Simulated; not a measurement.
# Ti, r2SCAN +U with spin-orbit coupling: a self-consistent calculation at fixed positions

Program: an electronic-structure code (development build), plane waves with its own PAW datasets. The cell is a known structure type with other elements put in, at an estimated volume. It was generated, and needn't be a real material.

## Input

Lengths are in Å, energies in eV and positions fractional. Keys for the starting density, mixing and convergence are left out.

```yaml
crystal:
  lattice:
    - [-1.529958, 1.529958, 1.529958]
    - [1.529958, -1.529958, 1.529958]
    - [1.529958, 1.529958, -1.529958]
  atoms:
    - { symbol: Ti, position: [0.0, 0.0, 0.0] }
kpoints:
  mp_grid: { grid: [8, 8, 8], shift: [0.5, 0.5, 0.5] }
magnetization:
  noncollinear: true
  spin_orbit: true
scf:
  occupations: { method: gaussian, width: 0.1704 }
hamiltonian:
  pseudopotentials: { kind: paw_fr }
  xc: r2scan
  hubbard:
    projectors: all-electron-ortho-atomic
    sites: [{ species: Ti, l: d, u_eff: 5.39 }]
basis:
  ecutwfc: 500
```

## Result

- Free energy: -2497.5518 eV per cell, -2497.5518 eV per atom (its zero depends on the PAW datasets)
- Energy extrapolated to zero smearing: -2497.5462 eV per cell
- Valence electrons: 12
- k-points at the start of the run: 256 (the crystal's symmetry wasn't imposed)
- Spin: spinor wavefunctions, with every site's spin moment under 0.01 μB

Electrons near each atom are the smooth valence density's integral over a sphere (radii in Å: Ti 1.40). The spheres may overlap, only waves up to 11 Å⁻¹ are summed, and the values aren't ionic charges.

| Atom | Electrons |
|---|---|
| Ti 1 | 11.33 |

Eigenvalues of the Hubbard occupation matrices (spin and orbital together):

- Ti 1 3d: 0.14 0.14 0.15 0.15 0.16 0.16 0.35 0.35 0.72 0.72

Long-wave Fourier components of the smooth valence density, as its integral over the cell times exp(-iG·r), in electrons:

| h k l | d, Å | Re | Im |
|---|---|---|---|
| 0 0 1 | 2.164 | 5.31 | 0.00 |
| 0 1 0 | 2.164 | 5.31 | 0.00 |
| 0 1 -1 | 2.164 | 5.26 | 0.00 |
| 1 0 0 | 2.164 | 5.26 | 0.00 |
| 1 0 -1 | 2.164 | 5.31 | 0.00 |
| 1 -1 0 | 2.164 | 5.30 | 0.00 |
| 1 1 -1 | 1.530 | 3.11 | 0.00 |
| 1 -1 1 | 1.530 | 3.11 | 0.00 |
| 1 -1 -1 | 1.530 | 3.48 | 0.00 |
| 0 1 1 | 1.249 | 1.90 | 0.00 |
| 0 1 -2 | 1.249 | 1.72 | 0.00 |
| 0 2 -1 | 1.249 | 1.94 | 0.00 |
| 1 0 1 | 1.249 | 1.94 | 0.00 |
| 1 0 -2 | 1.249 | 1.90 | 0.00 |

A later search on this cell and these settings reached a lower state, so the state above isn't the ground state.
